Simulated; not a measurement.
# Rh, r2SCAN +U: a self-consistent calculation at fixed positions

Program: an electronic-structure code (development build), plane waves with its own PAW datasets. The system is an isolated atom, molecule or cluster in a periodic box.

## Input

Lengths are in Å, energies in eV and positions fractional. Keys for the starting density, mixing and convergence are left out.

```yaml
crystal:
  lattice:
    - [10.894603, 0.0, 0.0]
    - [0.0, 10.535447, 0.0]
    - [0.0, 0.0, 8.596671]
  atoms:
    - { symbol: Rh, position: [0.939853, 0.001154, 0.120152] }
kpoints:
  mp_grid: { grid: [1, 1, 1], shift: [0.0, 0.0, 0.0] }
magnetization:
  spin_polarized: false
scf:
  occupations: { method: fermi_dirac }
  lower_state_search: "off"
hamiltonian:
  pseudopotentials: { kind: paw }
  xc: r2scan
  hubbard: { projectors: atomic, sites: [{ species: Rh, l: d, u_eff: 1.22 }] }
basis:
  ecutwfc: 500
```

## Result

- Free energy: -6408.1756 eV per cell, -6408.1756 eV per atom (its zero depends on the PAW datasets)
- Energy extrapolated to zero smearing: -6408.0535 eV per cell
- Valence electrons: 17
- k-points at the start of the run: 1
- Spin: not polarised

Electrons near each atom are the smooth valence density's integral over a sphere (radii in Å: Rh 1.40). The spheres may overlap, only waves up to 11 Å⁻¹ are summed, and the values aren't ionic charges.

| Atom | Electrons |
|---|---|
| Rh 1 | 15.87 |

Eigenvalues of the Hubbard occupation matrices (for one spin):

- Rh 1 4d: 0.75 0.76 0.99 0.99 0.99

Long-wave Fourier components of the smooth valence density, as its integral over the cell times exp(-iG·r), in electrons:

| h k l | d, Å | Re | Im |
|---|---|---|---|
| 1 0 0 | 10.895 | 15.2 | 6.04 |
| 0 1 0 | 10.535 | 16.3 | -0.12 |
| 0 0 1 | 8.597 | 11.6 | -11.0 |
| 1 1 0 | 7.574 | 14.7 | 5.69 |
| 1 -1 0 | 7.574 | 14.6 | 5.91 |
| 1 0 1 | 6.749 | 14.3 | -5.68 |
| 1 0 -1 | 6.749 | 6.54 | 14.0 |
| 0 1 1 | 6.661 | 11.1 | -10.6 |
| 0 1 -1 | 6.661 | 11.3 | 10.5 |
| 1 1 1 | 5.683 | 13.8 | -5.56 |
| 1 1 -1 | 5.683 | 6.39 | 13.4 |
| 1 -1 1 | 5.683 | 13.8 | -5.36 |
| 1 -1 -1 | 5.683 | 6.20 | 13.5 |
| 2 0 0 | 5.447 | 10.7 | 10.1 |

This state isn't known to be the ground state.
